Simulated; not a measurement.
# Mo3Sc, PBE0: a self-consistent calculation at fixed positions

Program: an electronic-structure code (development build), plane waves with its own PAW datasets. The cell is a known structure type with other elements put in, at an estimated volume. It was generated, and needn't be a real material.

## Input

Lengths are in Å, energies in eV and positions fractional. Keys for the starting density, mixing and convergence are left out.

```yaml
crystal:
  lattice:
    - [3.988834, 0.0, 0.0]
    - [0.0, 3.988834, 0.0]
    - [0.0, 0.0, 3.988834]
  atoms:
    - { symbol: Mo, position: [0.0, 0.5, 0.5] }
    - { symbol: Mo, position: [0.5, 0.0, 0.5] }
    - { symbol: Mo, position: [0.5, 0.5, 0.0] }
    - { symbol: Sc, position: [0.0, 0.0, 0.0] }
kpoints:
  mp_grid: { grid: [3, 3, 3], shift: [0, 0, 0] }
magnetization:
  spin_polarized: false
scf:
  occupations: { method: cold, width: 0.2284 }
hamiltonian:
  pseudopotentials: { kind: paw }
  xc: pbe0
basis:
  ecutwfc: 420
```

## Result

The hybrid ran on the mesh above. Its free energy and density were then corrected to a 5×5×5 mesh, by adding the change that a PBE run showed between the two meshes.

- Free energy: -17006.2213 eV per cell, -4251.5553 eV per atom (its zero depends on the PAW datasets)
- Valence electrons: 53
- k-points at the start of the run: 4
- Spin: not polarised

Electrons near each atom are the smooth valence density's integral over a sphere (radii in Å: Mo 1.40, Sc 1.40). The spheres may overlap, only waves up to 11 Å⁻¹ are summed, and the values aren't ionic charges.

| Atom | Electrons |
|---|---|
| Mo 1 | 12.83 |
| Mo 2 | 12.83 |
| Mo 3 | 12.83 |
| Sc 4 | 10.05 |

Long-wave Fourier components of the smooth valence density, as its integral over the cell times exp(-iG·r), in electrons:

| h k l | d, Å | Re | Im |
|---|---|---|---|
| 0 0 1 | 3.989 | -2.02 | 0.00 |
| 0 1 0 | 3.989 | -2.02 | 0.00 |
| 1 0 0 | 3.989 | -2.02 | 0.00 |
| 0 1 1 | 2.821 | -1.20 | 0.00 |
| 0 1 -1 | 2.821 | -1.20 | 0.00 |
| 1 0 1 | 2.821 | -1.20 | 0.00 |
| 1 0 -1 | 2.821 | -1.20 | 0.00 |
| 1 1 0 | 2.821 | -1.20 | 0.00 |
| 1 -1 0 | 2.821 | -1.20 | 0.00 |
| 1 1 1 | 2.303 | 21.2 | 0.00 |
| 1 1 -1 | 2.303 | 21.2 | 0.00 |
| 1 -1 1 | 2.303 | 21.2 | 0.00 |
| 1 -1 -1 | 2.303 | 21.2 | 0.00 |
| 0 0 2 | 1.994 | 16.8 | 0.00 |

This state isn't known to be the ground state.
